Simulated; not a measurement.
# Lu2Si2Au2, r2SCAN: a self-consistent calculation at fixed positions

Program: an electronic-structure code (development build), plane waves with its own PAW datasets. The cell is strained, with displaced atoms. It was generated, and needn't be a real material.

## Input

Lengths are in Å, energies in eV and positions fractional. Keys for the starting density, mixing and convergence are left out.

```yaml
crystal:
  lattice:
    - [2.111721, 3.653444, -0.082181]
    - [-2.140317, 3.669954, -0.027639]
    - [-0.091407, -0.106259, 7.009718]
  atoms:
    - { symbol: Lu, position: [0.038962, 0.98306, 0.02656] }
    - { symbol: Lu, position: [0.054573, 0.999607, 0.469761] }
    - { symbol: Si, position: [0.280076, 0.46379, 0.276905] }
    - { symbol: Si, position: [0.445794, 0.25613, 0.709352] }
    - { symbol: Au, position: [0.718717, 0.575507, 0.256543] }
    - { symbol: Au, position: [0.579402, 0.63363, 0.75938] }
kpoints:
  mp_grid: { grid: [5, 5, 3], shift: [0.0, 0.0, 0.0] }
magnetization:
  spin_polarized: false
scf:
  occupations: { method: fermi_dirac, width: 0.0304 }
  lower_state_search: "off"
hamiltonian:
  pseudopotentials: { kind: paw }
  xc: r2scan
basis:
  ecutwfc: 500
```

## Result

- Free energy: -57091.5847 eV per cell, -9515.2641 eV per atom (its zero depends on the PAW datasets)
- Energy extrapolated to zero smearing: -57091.5814 eV per cell
- Valence electrons: 96
- k-points at the start of the run: 38
- Spin: not polarised

Electrons near each atom are the smooth valence density's integral over a sphere (radii in Å: Lu 1.40, Si 1.40, Au 1.40). The spheres may overlap, only waves up to 11 Å⁻¹ are summed, and the values aren't ionic charges.

| Atom | Electrons |
|---|---|
| Lu 1 | 23.00 |
| Lu 2 | 23.26 |
| Si 3 | 4.54 |
| Si 4 | 4.43 |
| Au 5 | 18.59 |
| Au 6 | 18.43 |

Long-wave Fourier components of the smooth valence density, as the integral over the cell of the density times exp(-iG·r), in electrons:

| h k l | d, Å | Re | Im |
|---|---|---|---|
| 0 0 1 | 7.006 | -0.99 | -8.21 |
| 0 1 0 | 3.689 | 15.0 | 16.4 |
| 1 0 0 | 3.663 | 19.9 | 6.43 |
| 1 1 0 | 3.660 | 35.7 | -31.9 |
| 0 0 2 | 3.503 | 5.77 | 3.22 |
| 1 0 -1 | 3.297 | -3.17 | 17.7 |
| 1 1 -1 | 3.285 | 2.63 | 2.87 |
| 0 1 1 | 3.274 | -2.06 | 0.25 |
| 0 1 -1 | 3.255 | 2.32 | 4.90 |
| 1 1 1 | 3.205 | 0.05 | 2.44 |
| 1 0 1 | 3.197 | 3.77 | -13.6 |
| 1 0 -2 | 2.580 | 39.7 | -21.7 |
| 1 1 -2 | 2.570 | 25.3 | 10.7 |
| 0 1 2 | 2.550 | 43.8 | -10.6 |

This state isn't known to be the ground state.
